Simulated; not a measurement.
# K2OsBr6, PBE: a self-consistent calculation at fixed positions

Program: an electronic-structure code (development build), plane waves with its own PAW datasets. The cell is disordered. It was generated, and needn't be a real material.

## Input

Lengths are in Å, energies in eV and positions fractional. Keys for the starting density, mixing and convergence are left out.

```yaml
crystal:
  lattice:
    - [6.082804, 0.762047, 0.835902]
    - [0.385351, 6.713538, 1.342673]
    - [0.967727, 0.502812, 7.458323]
  atoms:
    - { symbol: K, position: [0.43134, 0.424971, 0.902965] }
    - { symbol: K, position: [0.075477, 0.042052, 0.830927] }
    - { symbol: Os, position: [0.659844, 0.963937, 0.611521] }
    - { symbol: Br, position: [0.911875, 0.617619, 0.134421] }
    - { symbol: Br, position: [0.768456, 0.224919, 0.217749] }
    - { symbol: Br, position: [0.426293, 0.689452, 0.231339] }
    - { symbol: Br, position: [0.313697, 0.080262, 0.331706] }
    - { symbol: Br, position: [0.083385, 0.653717, 0.597032] }
    - { symbol: Br, position: [0.837681, 0.391765, 0.505811] }
kpoints:
  mp_grid: { grid: [3, 3, 3], shift: [0.0, 0.5, 0.5] }
magnetization:
  spin_polarized: false
scf:
  occupations: { method: fermi_dirac }
  lower_state_search: "off"
hamiltonian:
  pseudopotentials: { kind: paw }
  xc: pbe
basis:
  ecutwfc: 420
```

## Result

- Free energy: -31155.0911 eV per cell, -3461.6768 eV per atom (its zero depends on the PAW datasets)
- Energy extrapolated to zero smearing: -31154.8334 eV per cell
- Valence electrons: 76
- k-points at the start of the run: 14
- Spin: not polarised

Electrons near each atom are the smooth valence density's integral over a sphere (radii in Å: K 1.40, Os 1.40, Br 1.40). The spheres may overlap, only waves up to 11 Å⁻¹ are summed, and the values aren't ionic charges.

| Atom | Electrons |
|---|---|
| K 1 | 7.81 |
| K 2 | 7.82 |
| Os 3 | 14.15 |
| Br 4 | 5.98 |
| Br 5 | 5.95 |
| Br 6 | 5.92 |
| Br 7 | 5.92 |
| Br 8 | 5.93 |
| Br 9 | 5.95 |

Long-wave Fourier components of the smooth valence density, as its integral over the cell times exp(-iG·r), in electrons:

| h k l | d, Å | Re | Im |
|---|---|---|---|
| 0 0 1 | 7.076 | -8.69 | 2.47 |
| 0 1 0 | 6.544 | 5.92 | -0.35 |
| 1 0 0 | 5.901 | -1.40 | 7.79 |
| 0 1 1 | 5.454 | -10.7 | 6.02 |
| 1 0 1 | 5.142 | -0.47 | -7.07 |
| 1 1 1 | 4.758 | 0.11 | -2.45 |
| 1 1 0 | 4.726 | 0.52 | 4.44 |
| 0 1 -1 | 4.342 | -8.80 | -10.6 |
| 1 -1 0 | 4.104 | -4.71 | 3.00 |
| 1 0 -1 | 4.098 | 1.15 | -10.7 |
| 1 -1 1 | 3.576 | 9.27 | 2.18 |
| 0 0 2 | 3.538 | -3.68 | -6.76 |
| 1 -1 -1 | 3.524 | 19.8 | -13.5 |
| 1 1 2 | 3.461 | 5.43 | 18.8 |

This state isn't known to be the ground state.
